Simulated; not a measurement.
# B2Fe2Ho, a composed functional: a self-consistent calculation at fixed positions

Program: an electronic-structure code (development build), plane waves with its own PAW datasets. The cell is strained, with displaced atoms. It was generated, and needn't be a real material.

## Input

Lengths are in Å, energies in eV and positions fractional. Keys for the starting density, mixing and convergence are left out.

```yaml
crystal:
  lattice:
    - [-5.8e-05, 3.433191, -0.000649]
    - [3.431612, -5.8e-05, 0.0003]
    - [1.715377, 1.717433, -4.587758]
  atoms:
    - { symbol: B, position: [0.387252, 0.417531, 0.251578] }
    - { symbol: B, position: [0.630807, 0.670222, 0.751378] }
    - { symbol: Fe, position: [0.696655, 0.245527, 0.513198] }
    - { symbol: Fe, position: [0.228234, 0.740721, 0.509641] }
    - { symbol: Ho, position: [0.960107, 0.990271, 0.998832] }
kpoints:
  mp_grid: { grid: [6, 6, 4], shift: [0.5, 0.5, 0.5] }
magnetization:
  spin_polarized: false
scf:
  occupations: { method: fermi_dirac }
  lower_state_search: "off"
hamiltonian:
  pseudopotentials: { kind: paw }
  xc: { exchange: rpw86, correlation: none }
basis:
  ecutwfc: 420
```

## Result

- Free energy: -20528.9628 eV per cell, -4105.7926 eV per atom (its zero depends on the PAW datasets)
- Energy extrapolated to zero smearing: -20528.6369 eV per cell
- Valence electrons: 59
- k-points at the start of the run: 72
- Spin: not polarised

Electrons near each atom are the smooth valence density's integral over a sphere (radii in Å: B 1.15, Fe 1.40, Ho 1.40). The spheres may overlap, only waves up to 11 Å⁻¹ are summed, and the values aren't ionic charges.

| Atom | Electrons |
|---|---|
| B 1 | 3.16 |
| B 2 | 3.24 |
| Fe 3 | 16.69 |
| Fe 4 | 16.66 |
| Ho 5 | 19.26 |

Long-wave Fourier components of the smooth valence density, as its integral over the cell times exp(-iG·r), in electrons:

| h k l | d, Å | Re | Im |
|---|---|---|---|
| 0 0 1 | 4.588 | -10.4 | 2.10 |
| 1 0 1 | 3.216 | 13.6 | 4.15 |
| 1 0 0 | 3.215 | 9.15 | 3.14 |
| 0 1 0 | 3.214 | 11.7 | 1.51 |
| 0 1 1 | 3.214 | 12.6 | 1.64 |
| 1 -1 0 | 2.427 | -6.25 | -1.20 |
| 1 1 1 | 2.427 | -6.73 | -1.26 |
| 0 0 2 | 2.294 | 27.8 | -2.53 |
| 1 0 2 | 2.284 | 10.2 | 2.58 |
| 0 1 -1 | 2.283 | 12.0 | 0.25 |
| 1 0 -1 | 2.283 | 13.7 | 3.17 |
| 0 1 2 | 2.283 | 11.2 | 0.52 |
| 1 -1 1 | 2.146 | 27.5 | 4.12 |
| 1 1 2 | 2.145 | 27.3 | 5.69 |

This state isn't known to be the ground state.
